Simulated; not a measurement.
# FeCo, PBEsol: a self-consistent calculation at fixed positions

Program: an electronic-structure code (development build), plane waves with its own PAW datasets. The cell is a known structure type with other elements put in, at an estimated volume. It was generated, and needn't be a real material.

## Input

Lengths are in Å, energies in eV and positions fractional. Keys for the starting density, mixing and convergence are left out.

```yaml
crystal:
  lattice:
    - [2.58234367, 0.0, 0.0]
    - [0.0, 2.58234367, 0.0]
    - [0.0, 0.0, 3.65198544]
  atoms:
    - { symbol: Fe, position: [0.0, 0.0, 0.0], spin: 3.38, spin_axis: [0.0, 0.0, 1.0] }
    - { symbol: Co, position: [0.5, 0.5, 0.5], spin: 2.53, spin_axis: [0.86603, 0.0, 0.5] }
kpoints:
  mp_grid: { grid: [7, 7, 5], shift: [0.5, 0.5, 0.5] }
magnetization:
  noncollinear: true
  spin_orbit: false
scf:
  occupations: { method: fermi_dirac }
hamiltonian:
  pseudopotentials: { kind: paw }
  xc: pbesol
basis:
  ecutwfc: 420
```

## Result

The moments were held by a constraint that the input above leaves out: spin_locking {"lock_directions": true}.

- Free energy: -9541.4640 eV per cell, -4770.7320 eV per atom (its zero depends on the PAW datasets)
- Energy extrapolated to zero smearing: -9541.4153 eV per cell
- Valence electrons: 33
- k-points at the start of the run: 30
- Spin: spinor wavefunctions
- Total spin moment of the cell: about (1.3, 0.0, 3.3) μB

Electrons near each atom are the smooth valence density's integral over a sphere (radii in Å: Fe 1.40, Co 1.39). The spheres may overlap, only waves up to 11 Å⁻¹ are summed, and the values aren't ionic charges. The spin moments are the program's own, under a smooth weight round each atom that overlaps its neighbours', so an atom can show some of a neighbour's spin and they needn't add up to the total.

| Atom | Electrons | Spin moment (x, y, z), μB |
|---|---|---|
| Fe 1 | 15.82 | 0.01, 0.00, 2.49 |
| Co 2 | 16.76 | 1.29, 0.00, 0.78 |

Long-wave Fourier components of the smooth valence density, as its integral over the cell times exp(-iG·r), in electrons:

| h k l | d, Å | Re | Im |
|---|---|---|---|
| 0 0 1 | 3.652 | -1.14 | 0.00 |
| 0 1 0 | 2.582 | -1.18 | 0.00 |
| 1 0 0 | 2.582 | -1.18 | 0.00 |
| 0 1 1 | 2.108 | 18.7 | 0.00 |
| 0 1 -1 | 2.108 | 18.7 | 0.00 |
| 1 0 1 | 2.108 | 18.7 | 0.00 |
| 1 0 -1 | 2.108 | 18.7 | 0.00 |
| 1 1 0 | 1.826 | 16.3 | 0.00 |
| 1 -1 0 | 1.826 | 16.3 | 0.00 |
| 0 0 2 | 1.826 | 16.3 | 0.00 |
| 1 1 1 | 1.633 | -1.15 | 0.00 |
| 1 1 -1 | 1.633 | -1.15 | 0.00 |
| 1 -1 1 | 1.633 | -1.15 | 0.00 |
| 1 -1 -1 | 1.633 | -1.15 | 0.00 |
